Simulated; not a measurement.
# O8Bi3SbLi4, r2SCAN: a self-consistent calculation at fixed positions

Program: an electronic-structure code (development build), plane waves with its own PAW datasets. The cell is a crystal's, with a point defect. It was generated, and needn't be a real material.

## Input

Lengths are in Å, energies in eV and positions fractional. Keys for the starting density, mixing and convergence are left out.

```yaml
crystal:
  lattice:
    - [-0.048541, -0.040081, 4.806022]
    - [-0.085294, -5.136556, 0.04178]
    - [8.699384, 2.736074, -2.511554]
  atoms:
    - { symbol: O, position: [0.095862, 0.344557, 0.17741] }
    - { symbol: O, position: [0.914329, 0.66529, 0.824975] }
    - { symbol: O, position: [0.559469, 0.844486, 0.175155] }
    - { symbol: O, position: [0.427029, 0.136356, 0.83594] }
    - { symbol: O, position: [0.196494, 0.94421, 0.414596] }
    - { symbol: O, position: [0.785576, 0.043639, 0.58976] }
    - { symbol: O, position: [0.71174, 0.47426, 0.415422] }
    - { symbol: O, position: [0.284742, 0.540087, 0.585247] }
    - { symbol: Bi, position: [0.074145, 0.878296, 0.176115] }
    - { symbol: Bi, position: [0.909687, 0.14015, 0.820396] }
    - { symbol: Sb, position: [0.580601, 0.306459, 0.178064] }
    - { symbol: Bi, position: [0.39845, 0.683863, 0.817301] }
    - { symbol: Li, position: [0.49494, 0.244292, 0.492362] }
    - { symbol: Li, position: [0.994975, 0.758339, 0.497913] }
    - { symbol: Li, position: [0.493036, 0.754278, 0.495737] }
    - { symbol: Li, position: [0.998093, 0.246118, 0.490118] }
kpoints:
  mp_grid: { grid: [4, 4, 2], shift: [0.0, 0.5, 0.5] }
magnetization:
  spin_polarized: false
scf:
  occupations: { method: fermi_dirac, width: 0.1096 }
  lower_state_search: "off"
hamiltonian:
  pseudopotentials: { kind: paw }
  xc: r2scan
total_charge: -2
basis:
  ecutwfc: 500
```

## Result

- Free energy: -49084.1213 eV per cell, -3067.7576 eV per atom (its zero depends on the PAW datasets)
- Energy extrapolated to zero smearing: -49084.0685 eV per cell
- Valence electrons: 122
- k-points at the start of the run: 16
- Spin: not polarised

Electrons near each atom are the smooth valence density's integral over a sphere (radii in Å: O 0.95, Bi 1.40, Sb 1.40, Li 1.40). The spheres may overlap, only waves up to 11 Å⁻¹ are summed, and the values aren't ionic charges.

| Atom | Electrons |
|---|---|
| O 1 | 5.60 |
| O 2 | 5.62 |
| O 3 | 5.61 |
| O 4 | 5.64 |
| O 5 | 5.82 |
| O 6 | 5.83 |
| O 7 | 5.79 |
| O 8 | 5.82 |
| Bi 9 | 12.87 |
| Bi 10 | 12.95 |
| Sb 11 | 13.11 |
| Bi 12 | 12.97 |
| Li 13 | 3.91 |
| Li 14 | 4.44 |
| Li 15 | 4.30 |
| Li 16 | 4.11 |

Long-wave Fourier components of the smooth valence density, as its integral over the cell times exp(-iG·r), in electrons:

| h k l | d, Å | Re | Im |
|---|---|---|---|
| 0 0 1 | 8.627 | 3.35 | -0.40 |
| 0 1 -1 | 4.966 | 8.42 | -1.13 |
| 0 1 0 | 4.876 | 7.42 | -0.12 |
| 1 0 -1 | 4.653 | -0.58 | -1.18 |
| 1 0 0 | 4.605 | -0.06 | -0.58 |
| 0 0 2 | 4.314 | -19.5 | -0.14 |
| 0 1 -2 | 3.895 | 0.55 | 1.08 |
| 0 1 1 | 3.768 | -1.10 | -1.77 |
| 1 0 -2 | 3.724 | 0.44 | -1.18 |
| 1 0 1 | 3.652 | -1.08 | 0.76 |
| 1 1 -1 | 3.536 | -0.39 | 0.43 |
| 1 -1 0 | 3.481 | -1.63 | -0.40 |
| 1 1 -2 | 3.316 | -25.6 | 0.10 |
| 1 -1 1 | 3.237 | -24.4 | -3.32 |

This state isn't known to be the ground state.
